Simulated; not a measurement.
# DyBrBi2O4, PBE: a self-consistent calculation at fixed positions

Program: an electronic-structure code (development build), plane waves with its own PAW datasets. The cell is disordered. It was generated, and needn't be a real material.

## Input

Lengths are in Å, energies in eV and positions fractional. Keys for the starting density, mixing and convergence are left out.

```yaml
crystal:
  lattice:
    - [5.632466, -0.446768, -0.906109]
    - [-0.611265, 4.602664, 1.407632]
    - [0.116779, 0.414892, 5.553866]
  atoms:
    - { symbol: Dy, position: [0.297661, 0.114784, 0.971018] }
    - { symbol: Br, position: [0.155219, 0.476628, 0.357336] }
    - { symbol: Bi, position: [0.885912, 0.908171, 0.386695] }
    - { symbol: Bi, position: [0.595576, 0.292273, 0.462528] }
    - { symbol: O, position: [0.837347, 0.627333, 0.089411] }
    - { symbol: O, position: [0.786545, 0.285009, 0.984808] }
    - { symbol: O, position: [0.973196, 0.450063, 0.698627] }
    - { symbol: O, position: [0.293785, 0.817377, 0.563181] }
kpoints:
  mp_grid: { grid: [3, 4, 4], shift: [0.0, 0.0, 0.0] }
magnetization:
  spin_polarized: false
scf:
  occupations: { method: fermi_dirac }
  lower_state_search: "off"
hamiltonian:
  pseudopotentials: { kind: paw }
  xc: pbe
basis:
  ecutwfc: 420
```

## Result

- Free energy: -40437.6642 eV per cell, -5054.7080 eV per atom (its zero depends on the PAW datasets)
- Energy extrapolated to zero smearing: -40437.2261 eV per cell
- Valence electrons: 81
- k-points at the start of the run: 26
- Spin: not polarised

Electrons near each atom are the smooth valence density's integral over a sphere (radii in Å: Dy 1.40, Br 1.40, Bi 1.40, O 0.95). The spheres may overlap, only waves up to 11 Å⁻¹ are summed, and the values aren't ionic charges.

| Atom | Electrons |
|---|---|
| Dy 1 | 17.76 |
| Br 2 | 6.30 |
| Bi 3 | 12.85 |
| Bi 4 | 12.84 |
| O 5 | 5.44 |
| O 6 | 5.40 |
| O 7 | 5.47 |
| O 8 | 5.48 |

Long-wave Fourier components of the smooth valence density, as the integral over the cell of the density times exp(-iG·r), in electrons:

| h k l | d, Å | Re | Im |
|---|---|---|---|
| 1 0 0 | 5.539 | 5.18 | -0.18 |
| 0 0 1 | 5.193 | -3.88 | -6.43 |
| 0 1 0 | 4.432 | 5.81 | -13.6 |
| 0 1 1 | 4.124 | 10.1 | -11.3 |
| 1 0 -1 | 3.911 | -8.63 | -6.63 |
| 1 -1 0 | 3.878 | -2.86 | -22.5 |
| 1 -1 -1 | 3.777 | 4.10 | -0.14 |
| 1 0 1 | 3.677 | 7.92 | -11.4 |
| 1 1 0 | 3.154 | -5.59 | 0.75 |
| 1 1 1 | 2.979 | -6.88 | -20.7 |
| 0 1 -1 | 2.921 | 0.25 | -6.85 |
| 2 0 0 | 2.769 | -12.6 | 14.0 |
| 1 -1 1 | 2.701 | 4.35 | -17.8 |
| 0 1 2 | 2.664 | 17.8 | -2.09 |

This state isn't known to be the ground state. Spin polarisation was switched off, and a magnetic state may lie much lower.
